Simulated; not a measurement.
# Ru4As4S4, PBE: a self-consistent calculation at fixed positions

Program: an electronic-structure code (development build), plane waves with its own PAW datasets. The cell is a known structure type with other elements put in, then strained and with its atoms displaced. It was generated, and needn't be a real material.

## Input

Lengths are in Å, energies in eV and positions fractional. Keys for the starting density, mixing and convergence are left out.

```yaml
crystal:
  lattice:
    - [5.966976, 0.115439, 0.217732]
    - [0.115439, 5.881847, 0.013431]
    - [0.217732, 0.013431, 5.90475]
  atoms:
    - { symbol: Ru, position: [0.003629, 0.003417, 0.008337] }
    - { symbol: Ru, position: [0.50993, 0.986317, 0.514592] }
    - { symbol: Ru, position: [0.475994, 0.513553, 0.01029] }
    - { symbol: Ru, position: [0.001089, 0.495351, 0.494068] }
    - { symbol: As, position: [0.625695, 0.628225, 0.587276] }
    - { symbol: As, position: [0.85405, 0.4074, 0.098739] }
    - { symbol: As, position: [0.108048, 0.87824, 0.373602] }
    - { symbol: As, position: [0.379489, 0.103434, 0.890846] }
    - { symbol: S, position: [0.384914, 0.387305, 0.380256] }
    - { symbol: S, position: [0.128128, 0.623833, 0.91001] }
    - { symbol: S, position: [0.875597, 0.107962, 0.60562] }
    - { symbol: S, position: [0.613922, 0.878396, 0.120365] }
kpoints:
  mp_grid: { grid: [3, 3, 3], shift: [0.5, 0.0, 0.5] }
magnetization:
  spin_polarized: false
scf:
  occupations: { method: fermi_dirac }
  lower_state_search: "off"
hamiltonian:
  pseudopotentials: { kind: paw }
  xc: pbe
basis:
  ecutwfc: 420
```

## Result

- Free energy: -46549.7567 eV per cell, -3879.1464 eV per atom (its zero depends on the PAW datasets)
- Energy extrapolated to zero smearing: -46549.5769 eV per cell
- Valence electrons: 148
- k-points at the start of the run: 14
- Spin: not polarised

Electrons near each atom are the smooth valence density's integral over a sphere (radii in Å: Ru 1.40, As 1.40, S 1.32). The spheres may overlap, only waves up to 11 Å⁻¹ are summed, and the values aren't ionic charges.

| Atom | Electrons |
|---|---|
| Ru 1 | 15.31 |
| Ru 2 | 15.40 |
| Ru 3 | 15.39 |
| Ru 4 | 15.23 |
| As 5 | 14.37 |
| As 6 | 14.19 |
| As 7 | 14.27 |
| As 8 | 14.26 |
| S 9 | 5.44 |
| S 10 | 5.51 |
| S 11 | 5.42 |
| S 12 | 5.43 |

Long-wave Fourier components of the smooth valence density, as the integral over the cell of the density times exp(-iG·r), in electrons:

| h k l | d, Å | Re | Im |
|---|---|---|---|
| 1 0 0 | 5.952 | -0.87 | 0.77 |
| 0 0 1 | 5.893 | 0.71 | -3.78 |
| 0 1 0 | 5.878 | 0.03 | 5.66 |
| 1 0 1 | 4.350 | 0.54 | -19.5 |
| 1 1 0 | 4.266 | -0.59 | -16.5 |
| 0 1 1 | 4.167 | 2.12 | -12.5 |
| 0 1 -1 | 4.157 | -2.35 | -19.6 |
| 1 -1 0 | 4.104 | 0.11 | -14.4 |
| 1 0 -1 | 4.042 | -0.48 | 10.8 |
| 1 1 1 | 3.548 | 23.1 | -12.8 |
| 1 -1 1 | 3.447 | 14.6 | 0.78 |
| 1 1 -1 | 3.370 | 20.5 | 11.8 |
| 1 -1 -1 | 3.293 | 19.5 | -7.60 |
| 2 0 0 | 2.976 | 38.4 | 0.92 |

This state isn't known to be the ground state.
